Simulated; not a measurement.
# Hg2Cs4S4, a composed functional: a self-consistent calculation at fixed positions

Program: an electronic-structure code (development build), plane waves with its own PAW datasets. The cell is a known structure type with other elements put in, at an estimated volume. It was generated, and needn't be a real material.

## Input

Lengths are in Å, energies in eV and positions fractional. Keys for the starting density, mixing and convergence are left out.

```yaml
crystal:
  lattice:
    - [7.985276, 0.0, 0.0]
    - [0.0, 10.078254, 0.0]
    - [0.0, 0.0, 4.596297]
  atoms:
    - { symbol: Hg, position: [0.5, 0.5, 0.0] }
    - { symbol: Hg, position: [0.0, 0.0, 0.0] }
    - { symbol: Cs, position: [0.39222, 0.83311, 0.5] }
    - { symbol: Cs, position: [0.60778, 0.16689, 0.5] }
    - { symbol: Cs, position: [0.89222, 0.66689, 0.5] }
    - { symbol: Cs, position: [0.10778, 0.33311, 0.5] }
    - { symbol: S, position: [0.23025, 0.59445, 0.0] }
    - { symbol: S, position: [0.76975, 0.40555, 0.0] }
    - { symbol: S, position: [0.73025, 0.90555, 0.0] }
    - { symbol: S, position: [0.26975, 0.09445, 0.0] }
kpoints:
  mp_grid: { grid: [2, 1, 3], shift: [0, 0, 0] }
magnetization:
  spin_polarized: false
scf:
  occupations: { method: fermi_dirac, width: 0.1187 }
hamiltonian:
  pseudopotentials: { kind: paw }
  xc: { exchange: pbe, correlation: pbe, exx: { coeff: 0.122 } }
basis:
  ecutwfc: 420
```

## Result

The hybrid ran on the mesh above. Its free energy and density were then corrected to a 3×2×4 mesh, by adding the change that a PBE run showed between the two meshes.

- Free energy: -53936.5231 eV per cell, -5393.6523 eV per atom (its zero depends on the PAW datasets)
- Valence electrons: 100
- k-points at the start of the run: 4
- Spin: not polarised

Electrons near each atom are the smooth valence density's integral over a sphere (radii in Å: Hg 1.40, Cs 1.40, S 1.32). The spheres may overlap, only waves up to 11 Å⁻¹ are summed, and the values aren't ionic charges.

| Atom | Electrons |
|---|---|
| Hg 1 | 18.68 |
| Hg 2 | 18.68 |
| Cs 3 | 6.70 |
| Cs 4 | 6.70 |
| Cs 5 | 6.70 |
| Cs 6 | 6.70 |
| S 7 | 5.29 |
| S 8 | 5.29 |
| S 9 | 5.29 |
| S 10 | 5.29 |

Long-wave Fourier components of the smooth valence density, as its integral over the cell times exp(-iG·r), in electrons:

| h k l | d, Å | Re | Im |
|---|---|---|---|
| 1 1 0 | 6.259 | 22.6 | 0.00 |
| 1 -1 0 | 6.259 | 22.6 | 0.00 |
| 0 2 0 | 5.039 | 28.6 | 0.00 |
| 0 0 1 | 4.596 | 28.2 | 0.00 |
| 1 2 0 | 4.261 | -4.64 | 0.00 |
| 1 -2 0 | 4.261 | 4.64 | 0.00 |
| 2 0 0 | 3.993 | 18.4 | 0.00 |
| 2 1 0 | 3.712 | -12.7 | 0.00 |
| 2 -1 0 | 3.712 | 12.7 | 0.00 |
| 1 1 1 | 3.705 | 34.1 | 0.00 |
| 1 1 -1 | 3.705 | 34.1 | 0.00 |
| 1 -1 1 | 3.705 | 34.1 | 0.00 |
| 1 -1 -1 | 3.705 | 34.1 | 0.00 |
| 0 2 1 | 3.396 | 39.6 | 0.00 |

This state isn't known to be the ground state.
